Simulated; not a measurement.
# Sc2Fe2O6, PBE: a self-consistent calculation at fixed positions

Program: an electronic-structure code (development build), plane waves with its own PAW datasets. The cell matches entry 4122825 of the Crystallography Open Database, at 1.018 times its volume per atom.

## Input

Lengths are in Å, energies in eV and positions fractional. Keys for the starting density, mixing and convergence are left out.

```yaml
crystal:
  lattice:
    - [2.613888, 4.527385, 0.0]
    - [-2.613888, 4.527385, 0.0]
    - [0.0, -3.018254, 4.673119]
  atoms:
    - { symbol: Sc, position: [0.2105, 0.2105, 0.6315] }
    - { symbol: Sc, position: [0.7105, 0.7105, 0.1315] }
    - { symbol: Fe, position: [0.0, 0.0, 0.0] }
    - { symbol: Fe, position: [0.5, 0.5, 0.5] }
    - { symbol: O, position: [0.1205, 0.3997, 0.3135] }
    - { symbol: O, position: [0.7933, 0.1205, 0.3135] }
    - { symbol: O, position: [0.3997, 0.7933, 0.3135] }
    - { symbol: O, position: [0.2933, 0.8997, 0.8135] }
    - { symbol: O, position: [0.8997, 0.6205, 0.8135] }
    - { symbol: O, position: [0.6205, 0.2933, 0.8135] }
kpoints:
  mp_grid: { grid: [4, 4, 4], shift: [0.0, 0.0, 0.5] }
magnetization:
  spin_polarized: false
scf:
  occupations: { method: fermi_dirac }
  lower_state_search: "off"
hamiltonian:
  pseudopotentials: { kind: paw }
  xc: pbe
basis:
  ecutwfc: 420
```

## Result

- Free energy: -16644.1393 eV per cell, -1664.4139 eV per atom (its zero depends on the PAW datasets)
- Energy extrapolated to zero smearing: -16643.9435 eV per cell
- Valence electrons: 90
- k-points at the start of the run: 10
- Spin: not polarised

Electrons near each atom are the smooth valence density's integral over a sphere (radii in Å: Sc 1.40, Fe 1.40, O 0.95). The spheres may overlap, only waves up to 11 Å⁻¹ are summed, and the values aren't ionic charges.

| Atom | Electrons |
|---|---|
| Sc 1 | 10.02 |
| Sc 2 | 10.02 |
| Fe 3 | 15.93 |
| Fe 4 | 15.93 |
| O 5 | 5.67 |
| O 6 | 5.67 |
| O 7 | 5.67 |
| O 8 | 5.67 |
| O 9 | 5.67 |
| O 10 | 5.67 |

Long-wave Fourier components of the smooth valence density, as its integral over the cell times exp(-iG·r), in electrons:

| h k l | d, Å | Re | Im |
|---|---|---|---|
| 0 1 -1 | 3.803 | 14.3 | 10.1 |
| 1 0 -1 | 3.803 | 14.3 | 10.1 |
| 1 1 0 | 3.803 | 14.3 | -10.1 |
| 0 1 1 | 2.771 | 24.9 | 9.47 |
| 1 0 1 | 2.771 | 24.9 | 9.47 |
| 1 1 -2 | 2.771 | 24.9 | -9.47 |
| 1 2 -1 | 2.614 | 20.3 | 0.00 |
| 1 -1 0 | 2.614 | 20.3 | 0.00 |
| 2 1 -1 | 2.614 | 20.3 | 0.00 |
| 0 0 2 | 2.337 | 3.20 | 5.75 |
| 1 2 0 | 2.281 | 16.3 | -6.87 |
| 1 2 -2 | 2.281 | -16.3 | -6.87 |
| 1 -1 1 | 2.281 | 16.3 | -6.87 |
| 1 -1 -1 | 2.281 | -16.3 | -6.87 |

This state isn't known to be the ground state.
